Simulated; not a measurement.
# Ti2Mg4, PBE0: a self-consistent calculation at fixed positions

Program: an electronic-structure code (development build), plane waves with its own PAW datasets. The cell is a known structure type with other elements put in, at an estimated volume. It was generated, and needn't be a real material.

## Input

Lengths are in Å, energies in eV and positions fractional. Keys for the starting density, mixing and convergence are left out.

```yaml
crystal:
  lattice:
    - [0.0, 3.987379, 3.987379]
    - [3.987379, 0.0, 3.987379]
    - [3.987379, 3.987379, 0.0]
  atoms:
    - { symbol: Ti, position: [0.0, 0.0, 0.0] }
    - { symbol: Ti, position: [0.25, 0.25, 0.25] }
    - { symbol: Mg, position: [0.625, 0.625, 0.625] }
    - { symbol: Mg, position: [0.125, 0.625, 0.625] }
    - { symbol: Mg, position: [0.625, 0.625, 0.125] }
    - { symbol: Mg, position: [0.625, 0.125, 0.625] }
kpoints:
  mp_grid: { grid: [2, 2, 2], shift: [0, 0, 0] }
magnetization:
  spin_polarized: false
scf:
  occupations: { method: fermi_dirac }
hamiltonian:
  pseudopotentials: { kind: paw }
  xc: pbe0
basis:
  ecutwfc: 420
```

## Result

The hybrid ran on the mesh above. Its free energy and density were then corrected to a 4×4×4 mesh, by adding the change that a PBE run showed between the two meshes.

- Free energy: -12692.5906 eV per cell, -2115.4318 eV per atom (its zero depends on the PAW datasets)
- Valence electrons: 64
- k-points at the start of the run: 3
- Spin: not polarised

Electrons near each atom are the smooth valence density's integral over a sphere (radii in Å: Ti 1.40, Mg 1.40). The spheres may overlap, only waves up to 11 Å⁻¹ are summed, and the values aren't ionic charges.

| Atom | Electrons |
|---|---|
| Ti 1 | 10.34 |
| Ti 2 | 10.34 |
| Mg 3 | 9.05 |
| Mg 4 | 9.05 |
| Mg 5 | 9.05 |
| Mg 6 | 9.05 |

Long-wave Fourier components of the smooth valence density, as its integral over the cell times exp(-iG·r), in electrons:

| h k l | d, Å | Re | Im |
|---|---|---|---|
| 0 0 1 | 4.604 | -2.46 | 2.46 |
| 0 1 0 | 4.604 | -2.46 | 2.46 |
| 1 0 0 | 4.604 | -2.46 | 2.46 |
| 1 1 1 | 4.604 | -2.46 | -2.46 |
| 0 1 -1 | 2.820 | 13.4 | 0.00 |
| 1 0 -1 | 2.820 | 13.4 | 0.00 |
| 1 1 2 | 2.820 | 13.4 | 0.00 |
| 1 2 1 | 2.820 | 13.4 | 0.00 |
| 1 -1 0 | 2.820 | 13.4 | 0.00 |
| 2 1 1 | 2.820 | 13.4 | 0.00 |
| 0 1 2 | 2.405 | 14.8 | 14.8 |
| 0 2 1 | 2.405 | 14.8 | 14.8 |
| 1 0 2 | 2.405 | 14.8 | 14.8 |
| 1 1 -1 | 2.405 | 14.8 | -14.8 |

This state isn't known to be the ground state.
